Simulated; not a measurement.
# Ga6S12, r2SCAN: a self-consistent calculation at fixed positions

Program: an electronic-structure code (development build), plane waves with its own PAW datasets. The cell is a slab in vacuum. It was generated, and needn't be a real material.

## Input

Lengths are in Å, energies in eV and positions fractional. Keys for the starting density, mixing and convergence are left out.

```yaml
crystal:
  lattice:
    - [9.478039, 0.0, 0.0]
    - [-0.042015, 5.488691, 0.0]
    - [0.0, 0.0, 24.43443022]
  atoms:
    - { symbol: Ga, position: [0.107654, 0.356401, 0.34964635] }
    - { symbol: Ga, position: [0.597153, 0.857668, 0.46649105] }
    - { symbol: Ga, position: [0.112423, 0.367874, 0.58240828] }
    - { symbol: Ga, position: [0.100717, 0.859436, 0.34786979] }
    - { symbol: Ga, position: [0.598878, 0.337203, 0.46509474] }
    - { symbol: Ga, position: [0.103473, 0.829567, 0.58060924] }
    - { symbol: S, position: [0.718046, 0.606405, 0.41226954] }
    - { symbol: S, position: [0.219048, 0.102137, 0.53147753] }
    - { symbol: S, position: [0.720134, 0.593849, 0.64562571] }
    - { symbol: S, position: [0.996623, 0.13598, 0.39718208] }
    - { symbol: S, position: [0.492214, 0.612842, 0.51624356] }
    - { symbol: S, position: [0.989923, 0.120465, 0.63820532] }
    - { symbol: S, position: [0.220342, 0.613177, 0.39808364] }
    - { symbol: S, position: [0.717104, 0.112651, 0.51647457] }
    - { symbol: S, position: [0.215204, 0.605518, 0.63771671] }
    - { symbol: S, position: [0.500928, 0.104754, 0.41400589] }
    - { symbol: S, position: [0.976791, 0.603294, 0.52752849] }
    - { symbol: S, position: [0.47306, 0.109421, 0.65213022] }
kpoints:
  mp_grid: { grid: [2, 4, 1], shift: [0.0, 0.0, 0.0] }
magnetization:
  spin_polarized: false
scf:
  occupations: { method: gaussian, width: 0.213 }
  lower_state_search: "off"
hamiltonian:
  pseudopotentials: { kind: paw }
  xc: r2scan
efield:
  axis: 3
  dipole_correction: true
basis:
  ecutwfc: 500
```

## Result

- Free energy: -33603.4690 eV per cell, -1866.8594 eV per atom (its zero depends on the PAW datasets)
- Energy extrapolated to zero smearing: -33603.1583 eV per cell
- Valence electrons: 150
- k-points at the start of the run: 6
- Spin: not polarised

Electrons near each atom are the smooth valence density's integral over a sphere (radii in Å: Ga 1.40, S 1.32). The spheres may overlap, only waves up to 11 Å⁻¹ are summed, and the values aren't ionic charges.

| Atom | Electrons |
|---|---|
| Ga 1 | 12.52 |
| Ga 2 | 13.09 |
| Ga 3 | 12.80 |
| Ga 4 | 12.19 |
| Ga 5 | 13.09 |
| Ga 6 | 12.72 |
| S 7 | 5.31 |
| S 8 | 5.35 |
| S 9 | 4.64 |
| S 10 | 5.54 |
| S 11 | 5.44 |
| S 12 | 5.17 |
| S 13 | 5.40 |
| S 14 | 5.43 |
| S 15 | 5.42 |
| S 16 | 5.66 |
| S 17 | 5.31 |
| S 18 | 4.65 |

Long-wave Fourier components of the smooth valence density, as its integral over the cell times exp(-iG·r), in electrons:

| h k l | d, Å | Re | Im |
|---|---|---|---|
| 0 0 1 | 24.434 | -120 | -5.06 |
| 0 0 2 | 12.217 | 53.0 | 5.33 |
| 1 0 0 | 9.478 | 18.5 | -16.0 |
| 1 0 1 | 8.836 | -9.30 | 5.46 |
| 1 0 -1 | 8.836 | -7.13 | 9.90 |
| 0 0 3 | 8.145 | 7.24 | -0.23 |
| 1 0 2 | 7.489 | -20.9 | 3.64 |
| 1 0 -2 | 7.489 | -8.86 | 18.1 |
| 1 0 3 | 6.177 | 54.7 | 1.13 |
| 1 0 -3 | 6.177 | 13.5 | -53.3 |
| 0 0 4 | 6.109 | -28.7 | -5.83 |
| 0 1 0 | 5.489 | -1.80 | -0.49 |
| 0 1 1 | 5.355 | 0.95 | -1.29 |
| 0 1 -1 | 5.355 | 1.97 | 1.67 |

This state isn't known to be the ground state.
